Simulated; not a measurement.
# PLiSe4Zn, r2SCAN: a self-consistent calculation at fixed positions

Program: an electronic-structure code (development build), plane waves with its own PAW datasets. The cell is a known structure type with other elements put in, then strained and with its atoms displaced. It was generated, and needn't be a real material.

## Input

Lengths are in Å, energies in eV and positions fractional. Keys for the starting density, mixing and convergence are left out.

```yaml
crystal:
  lattice:
    - [0.007543, 5.895233, -0.014866]
    - [6.010717, 0.007543, -0.017886]
    - [3.023023, 2.962935, -4.633741]
  atoms:
    - { symbol: P, position: [0.757225, 0.254602, 0.493034] }
    - { symbol: Li, position: [0.499979, 0.499302, 0.997632] }
    - { symbol: Se, position: [0.407645, 0.924024, 0.734846] }
    - { symbol: Se, position: [0.075347, 0.144431, 0.271374] }
    - { symbol: Se, position: [0.852324, 0.348723, 0.739877] }
    - { symbol: Se, position: [0.6578, 0.595711, 0.263938] }
    - { symbol: Zn, position: [0.994855, 0.994475, 0.003536] }
kpoints:
  mp_grid: { grid: [4, 4, 4], shift: [0.0, 0.5, 0.5] }
magnetization:
  spin_polarized: false
scf:
  occupations: { method: fermi_dirac, width: 0.035 }
  lower_state_search: "off"
hamiltonian:
  pseudopotentials: { kind: paw }
  xc: r2scan
basis:
  ecutwfc: 500
```

## Result

- Free energy: -26206.4365 eV per cell, -3743.7766 eV per atom (its zero depends on the PAW datasets)
- Energy extrapolated to zero smearing: -26206.4365 eV per cell
- Valence electrons: 84
- k-points at the start of the run: 32
- Spin: not polarised

Electrons near each atom are the smooth valence density's integral over a sphere (radii in Å: P 1.39, Li 1.40, Se 1.40, Zn 1.40). The spheres may overlap, only waves up to 11 Å⁻¹ are summed, and the values aren't ionic charges.

| Atom | Electrons |
|---|---|
| P 1 | 5.50 |
| Li 2 | 2.87 |
| Se 3 | 15.24 |
| Se 4 | 15.31 |
| Se 5 | 15.22 |
| Se 6 | 15.27 |
| Zn 7 | 11.42 |

Long-wave Fourier components of the smooth valence density, as its integral over the cell times exp(-iG·r), in electrons:

| h k l | d, Å | Re | Im |
|---|---|---|---|
| 0 1 1 | 5.051 | 8.98 | 11.3 |
| 0 1 0 | 5.024 | 9.16 | -10.8 |
| 1 0 1 | 4.980 | 9.25 | -11.1 |
| 1 0 0 | 4.958 | 9.47 | 12.2 |
| 0 0 1 | 4.617 | 4.06 | -0.22 |
| 1 1 1 | 4.214 | 7.25 | 0.71 |
| 1 -1 0 | 4.204 | 7.04 | -0.49 |
| 1 1 2 | 3.125 | 14.2 | 43.2 |
| 1 -1 -1 | 3.109 | 10.4 | 42.3 |
| 1 -1 1 | 3.107 | 13.0 | -42.8 |
| 1 1 0 | 3.101 | 11.9 | -41.9 |
| 0 2 1 | 3.005 | -28.3 | 2.69 |
| 2 0 1 | 2.948 | -27.6 | 0.07 |
| 0 1 2 | 2.747 | 6.49 | 3.71 |

This state isn't known to be the ground state.
